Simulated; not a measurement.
# Er2P2O8, a composed functional: a self-consistent calculation at fixed positions

Program: an electronic-structure code (development build), plane waves with its own PAW datasets. The cell is a slab in vacuum. It was generated, and needn't be a real material.

## Input

Lengths are in Å, energies in eV and positions fractional. Keys for the starting density, mixing and convergence are left out.

```yaml
crystal:
  lattice:
    - [5.754458, 0.0, 0.0]
    - [-2.744815, -5.231065, 0.0]
    - [0.0, 0.0, 21.21301271]
  atoms:
    - { symbol: Er, position: [0.414475, 0.837274, 0.412425] }
    - { symbol: Er, position: [0.914615, 0.7816, 0.52215379] }
    - { symbol: P, position: [0.440069, 0.328831, 0.52839554] }
    - { symbol: P, position: [0.905383, 0.339828, 0.40069745] }
    - { symbol: O, position: [0.334847, 0.044824, 0.48345181] }
    - { symbol: O, position: [0.837662, 0.087773, 0.44260029] }
    - { symbol: O, position: [0.165282, 0.251573, 0.56099491] }
    - { symbol: O, position: [0.18169, 0.735679, 0.59726686] }
    - { symbol: O, position: [0.985313, 0.579048, 0.44801393] }
    - { symbol: O, position: [0.689105, 0.40709, 0.56162958] }
    - { symbol: O, position: [0.658646, 0.893488, 0.59930256] }
    - { symbol: O, position: [0.505565, 0.566347, 0.48186551] }
kpoints:
  mp_grid: { grid: [4, 4, 1], shift: [0.0, 0.5, 0.0] }
magnetization:
  spin_polarized: false
scf:
  occupations: { method: fermi_dirac }
  lower_state_search: "off"
hamiltonian:
  pseudopotentials: { kind: paw }
  xc:
    exchange: { pbe: { weight: 1.0, kappa: 1.067, mu: 0.1508 } }
    correlation: pbesol
efield:
  axis: 3
  dipole_correction: true
basis:
  ecutwfc: 420
```

## Result

- Free energy: -30023.3952 eV per cell, -2501.9496 eV per atom (its zero depends on the PAW datasets)
- Energy extrapolated to zero smearing: -30022.7500 eV per cell
- Valence electrons: 102
- k-points at the start of the run: 8
- Spin: not polarised

Electrons near each atom are the smooth valence density's integral over a sphere (radii in Å: Er 1.40, P 1.39, O 0.95). The spheres may overlap, only waves up to 11 Å⁻¹ are summed, and the values aren't ionic charges.

| Atom | Electrons |
|---|---|
| Er 1 | 20.11 |
| Er 2 | 20.13 |
| P 3 | 8.68 |
| P 4 | 6.16 |
| O 5 | 5.73 |
| O 6 | 5.74 |
| O 7 | 5.69 |
| O 8 | 5.17 |
| O 9 | 5.82 |
| O 10 | 5.92 |
| O 11 | 5.14 |
| O 12 | 5.83 |

Long-wave Fourier components of the smooth valence density, as its integral over the cell times exp(-iG·r), in electrons:

| h k l | d, Å | Re | Im |
|---|---|---|---|
| 0 0 1 | 21.213 | -92.7 | -4.02 |
| 0 0 2 | 10.607 | 68.3 | 6.25 |
| 0 0 3 | 7.071 | -37.0 | -5.81 |
| 0 0 4 | 5.303 | 8.56 | 3.03 |
| 0 1 0 | 5.231 | 9.03 | 28.6 |
| 1 0 0 | 5.096 | -0.06 | 1.30 |
| 0 1 1 | 5.079 | -5.04 | -29.0 |
| 0 1 -1 | 5.079 | -10.1 | -22.4 |
| 1 -1 0 | 4.988 | -6.42 | -5.43 |
| 1 0 1 | 4.955 | -4.73 | 4.28 |
| 1 0 -1 | 4.955 | 2.21 | -8.09 |
| 1 -1 1 | 4.855 | 9.66 | 19.3 |
| 1 -1 -1 | 4.855 | -4.08 | -4.55 |
| 0 1 2 | 4.691 | -1.10 | 24.1 |

This state isn't known to be the ground state.
